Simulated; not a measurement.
# AgSbTe2, BLYP: a self-consistent calculation at fixed positions

Program: an electronic-structure code (development build), plane waves with its own PAW datasets. The cell is a crystal's, with a point defect. It was generated, and needn't be a real material.

## Input

Lengths are in Å, energies in eV and positions fractional. Keys for the starting density, mixing and convergence are left out.

```yaml
crystal:
  lattice:
    - [4.236491, 2.475962, 1.861283]
    - [-4.198209, 2.552819, 1.657975]
    - [0.085702, -5.069992, 1.818167]
  atoms:
    - { symbol: Ag, position: [0.015787, 0.993, 0.999287] }
    - { symbol: Sb, position: [0.472529, 0.062249, 0.484244] }
    - { symbol: Te, position: [0.429234, 0.524802, 0.969652] }
    - { symbol: Te, position: [0.942683, 0.487485, 0.482302] }
kpoints:
  mp_grid: { grid: [4, 4, 4], shift: [0.0, 0.0, 0.0] }
magnetization:
  spin_polarized: false
scf:
  occupations: { method: tetrahedron }
  lower_state_search: "off"
hamiltonian:
  pseudopotentials: { kind: paw }
  xc: blyp
basis:
  ecutwfc: 420
```

## Result

- Free energy: -28100.6849 eV per cell, -7025.1712 eV per atom (its zero depends on the PAW datasets)
- Valence electrons: 66
- k-points at the start of the run: 36
- Spin: not polarised

Electrons near each atom are the smooth valence density's integral over a sphere (radii in Å: Ag 1.40, Sb 1.40, Te 1.40). The spheres may overlap, only waves up to 11 Å⁻¹ are summed, and the values aren't ionic charges.

| Atom | Electrons |
|---|---|
| Ag 1 | 17.99 |
| Sb 2 | 13.10 |
| Te 3 | 14.11 |
| Te 4 | 14.12 |

Long-wave Fourier components of the smooth valence density, as the integral over the cell of the density times exp(-iG·r), in electrons:

| h k l | d, Å | Re | Im |
|---|---|---|---|
| 0 0 1 | 4.393 | 4.10 | -0.10 |
| 1 0 0 | 4.379 | 4.62 | -4.43 |
| 0 1 -1 | 4.369 | 6.18 | 9.65 |
| 1 0 -1 | 4.302 | 3.28 | -6.74 |
| 0 1 0 | 4.234 | 1.99 | -2.67 |
| 1 -1 0 | 4.213 | 4.14 | -4.69 |
| 1 -1 1 | 3.118 | 35.8 | 14.4 |
| 1 1 -1 | 3.069 | 40.0 | 0.43 |
| 1 -1 -1 | 2.969 | 38.0 | 7.36 |
| 0 1 -2 | 2.559 | 2.45 | 1.48 |
| 1 0 1 | 2.549 | 4.68 | -7.52 |
| 1 1 -2 | 2.528 | 4.09 | -0.10 |
| 1 1 0 | 2.504 | 3.84 | -0.10 |
| 1 0 -2 | 2.503 | 3.17 | -0.36 |

This state isn't known to be the ground state.
